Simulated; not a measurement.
# RbH, r2SCAN: a self-consistent calculation at fixed positions

Program: an electronic-structure code (development build), plane waves with its own PAW datasets. The cell is a known structure type with other elements put in, then strained and with its atoms displaced. It was generated, and needn't be a real material.

## Input

Lengths are in Å, energies in eV and positions fractional. Keys for the starting density, mixing and convergence are left out.

```yaml
crystal:
  lattice:
    - [0.021318, 2.941166, 2.986944]
    - [3.001402, 0.027842, 2.980421]
    - [3.017918, 2.951158, 0.011326]
  atoms:
    - { symbol: Rb, position: [0.022557, 0.982996, 0.034617] }
    - { symbol: H, position: [0.438424, 0.540073, 0.524465] }
kpoints:
  mp_grid: { grid: [5, 5, 5], shift: [0.0, 0.0, 0.0] }
magnetization:
  spin_polarized: false
scf:
  occupations: { method: fermi_dirac }
  lower_state_search: "off"
hamiltonian:
  pseudopotentials: { kind: paw }
  xc: r2scan
basis:
  ecutwfc: 500
```

## Result

- Free energy: -3294.4052 eV per cell, -1647.2026 eV per atom (its zero depends on the PAW datasets)
- Energy extrapolated to zero smearing: -3294.4052 eV per cell
- Valence electrons: 10
- k-points at the start of the run: 63
- Spin: not polarised

Electrons near each atom are the smooth valence density's integral over a sphere (radii in Å: Rb 1.40, H 0.66). The spheres may overlap, only waves up to 11 Å⁻¹ are summed, and the values aren't ionic charges.

| Atom | Electrons |
|---|---|
| Rb 1 | 7.47 |
| H 2 | 0.61 |

Long-wave Fourier components of the smooth valence density, as the integral over the cell of the density times exp(-iG·r), in electrons:

| h k l | d, Å | Re | Im |
|---|---|---|---|
| 1 1 1 | 3.452 | 3.78 | -1.20 |
| 0 0 1 | 3.434 | 3.81 | -0.90 |
| 1 0 0 | 3.419 | 3.92 | -1.03 |
| 0 1 0 | 3.409 | 3.89 | 0.74 |
| 0 1 1 | 2.999 | 4.98 | -0.81 |
| 1 1 0 | 2.978 | 5.02 | -0.03 |
| 1 0 1 | 2.932 | 4.66 | -1.24 |
| 1 2 1 | 2.115 | 2.61 | -0.45 |
| 1 0 -1 | 2.111 | 2.57 | 0.42 |
| 1 1 2 | 2.110 | 2.41 | -1.06 |
| 2 1 1 | 2.096 | 2.40 | -0.63 |
| 1 -1 0 | 2.083 | 2.40 | -0.22 |
| 0 1 -1 | 2.083 | 2.45 | 0.61 |
| 1 2 2 | 1.812 | 0.90 | -0.30 |

This state isn't known to be the ground state.
